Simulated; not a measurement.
# Ca4OSb2, PBEsol with spin-orbit coupling: a self-consistent calculation at fixed positions

Program: an electronic-structure code (development build), plane waves with its own PAW datasets. The cell is strained, with displaced atoms. It was generated, and needn't be a real material.

## Input

Lengths are in Å, energies in eV and positions fractional. Keys for the starting density, mixing and convergence are left out.

```yaml
crystal:
  lattice:
    - [-0.024085, 4.689954, 0.012623]
    - [4.718929, -0.024085, 0.008039]
    - [2.333376, 2.310881, -8.162442]
  atoms:
    - { symbol: Ca, position: [0.486849, 0.983592, 0.009452] }
    - { symbol: Ca, position: [0.004077, 0.500269, 0.998645] }
    - { symbol: Ca, position: [0.330158, 0.322824, 0.328897] }
    - { symbol: Ca, position: [0.677977, 0.665178, 0.663776] }
    - { symbol: O, position: [0.507647, 0.483146, 0.015174] }
    - { symbol: Sb, position: [0.133105, 0.124695, 0.726013] }
    - { symbol: Sb, position: [0.846675, 0.859648, 0.279951] }
kpoints:
  mp_grid: { grid: [4, 4, 3], shift: [0.0, 0.0, 0.5] }
magnetization:
  noncollinear: true
  spin_orbit: true
scf:
  occupations: { method: fermi_dirac }
hamiltonian:
  pseudopotentials: { kind: paw_fr }
  xc: pbesol
basis:
  ecutwfc: 420
```

## Result

- Free energy: -20565.8916 eV per cell, -2937.9845 eV per atom (its zero depends on the PAW datasets)
- Energy extrapolated to zero smearing: -20565.8909 eV per cell
- Valence electrons: 76
- k-points at the start of the run: 26
- Spin: spinor wavefunctions, with every site's spin moment under 0.01 μB

Electrons near each atom are the smooth valence density's integral over a sphere (radii in Å: Ca 1.40, O 0.95, Sb 1.40). The spheres may overlap, only waves up to 11 Å⁻¹ are summed, and the values aren't ionic charges.

| Atom | Electrons |
|---|---|
| Ca 1 | 8.57 |
| Ca 2 | 8.58 |
| Ca 3 | 8.38 |
| Ca 4 | 8.36 |
| O 5 | 5.61 |
| Sb 6 | 13.24 |
| Sb 7 | 13.26 |

Long-wave Fourier components of the smooth valence density, as its integral over the cell times exp(-iG·r), in electrons:

| h k l | d, Å | Re | Im |
|---|---|---|---|
| 0 0 1 | 8.173 | 10.2 | -1.15 |
| 0 1 0 | 4.538 | 3.45 | 0.71 |
| 0 1 1 | 4.529 | 1.32 | 0.19 |
| 1 0 0 | 4.514 | 2.47 | 0.57 |
| 1 0 1 | 4.501 | 2.36 | 1.21 |
| 0 0 2 | 4.086 | -8.94 | -1.25 |
| 0 1 -1 | 3.573 | -9.48 | -0.90 |
| 1 0 -1 | 3.564 | -10.1 | -3.45 |
| 0 1 2 | 3.561 | -10.3 | 1.09 |
| 1 0 2 | 3.545 | -9.44 | 1.19 |
| 1 -1 0 | 3.344 | 24.1 | -0.97 |
| 1 1 1 | 3.309 | 23.9 | 1.40 |
| 1 -1 -1 | 3.096 | -17.0 | 0.07 |
| 1 -1 1 | 3.093 | -14.4 | -0.39 |

This state isn't known to be the ground state.
